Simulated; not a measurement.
# NBi3, PBE with spin-orbit coupling: a self-consistent calculation at fixed positions

Program: an electronic-structure code (development build), plane waves with its own PAW datasets. The cell is a known structure type with other elements put in, at an estimated volume. It was generated, and needn't be a real material.

## Input

Lengths are in Å, energies in eV and positions fractional. Keys for the starting density, mixing and convergence are left out.

```yaml
crystal:
  lattice:
    - [4.959556, 0.0, 0.0]
    - [0.0, 4.959556, 0.0]
    - [0.0, 0.0, 4.959556]
  atoms:
    - { symbol: "N", position: [0.0, 0.0, 0.0] }
    - { symbol: Bi, position: [0.5, 0.0, 0.0] }
    - { symbol: Bi, position: [0.0, 0.5, 0.0] }
    - { symbol: Bi, position: [0.0, 0.0, 0.5] }
kpoints:
  mp_grid: { grid: [4, 4, 4], shift: [0.5, 0.5, 0.5] }
magnetization:
  noncollinear: true
  spin_orbit: true
scf:
  occupations: { method: fermi_dirac, width: 0.0653 }
hamiltonian:
  pseudopotentials: { kind: paw_fr }
  xc: pbe
basis:
  ecutwfc: 420
```

## Result

- Free energy: -37696.2376 eV per cell, -9424.0594 eV per atom (its zero depends on the PAW datasets)
- Energy extrapolated to zero smearing: -37696.2168 eV per cell
- Valence electrons: 50
- k-points at the start of the run: 4
- Spin: spinor wavefunctions, with every site's spin moment under 0.01 μB

Electrons near each atom are the smooth valence density's integral over a sphere (radii in Å: N 1.02, Bi 1.40). The spheres may overlap, only waves up to 11 Å⁻¹ are summed, and the values aren't ionic charges.

| Atom | Electrons |
|---|---|
| N 1 | 4.67 |
| Bi 2 | 12.77 |
| Bi 3 | 12.77 |
| Bi 4 | 12.77 |

Long-wave Fourier components of the smooth valence density, as its integral over the cell times exp(-iG·r), in electrons:

| h k l | d, Å | Re | Im |
|---|---|---|---|
| 0 0 1 | 4.960 | 15.8 | 0.00 |
| 0 1 0 | 4.960 | 15.8 | 0.00 |
| 1 0 0 | 4.960 | 15.8 | 0.00 |
| 0 1 1 | 3.507 | -5.35 | 0.00 |
| 0 1 -1 | 3.507 | -5.35 | 0.00 |
| 1 0 1 | 3.507 | -5.35 | 0.00 |
| 1 0 -1 | 3.507 | -5.35 | 0.00 |
| 1 1 0 | 3.507 | -5.35 | 0.00 |
| 1 -1 0 | 3.507 | -5.35 | 0.00 |
| 1 1 1 | 2.863 | -19.1 | 0.00 |
| 1 1 -1 | 2.863 | -19.1 | 0.00 |
| 1 -1 1 | 2.863 | -19.1 | 0.00 |
| 1 -1 -1 | 2.863 | -19.1 | 0.00 |
| 0 0 2 | 2.480 | 21.6 | 0.00 |

This state isn't known to be the ground state.
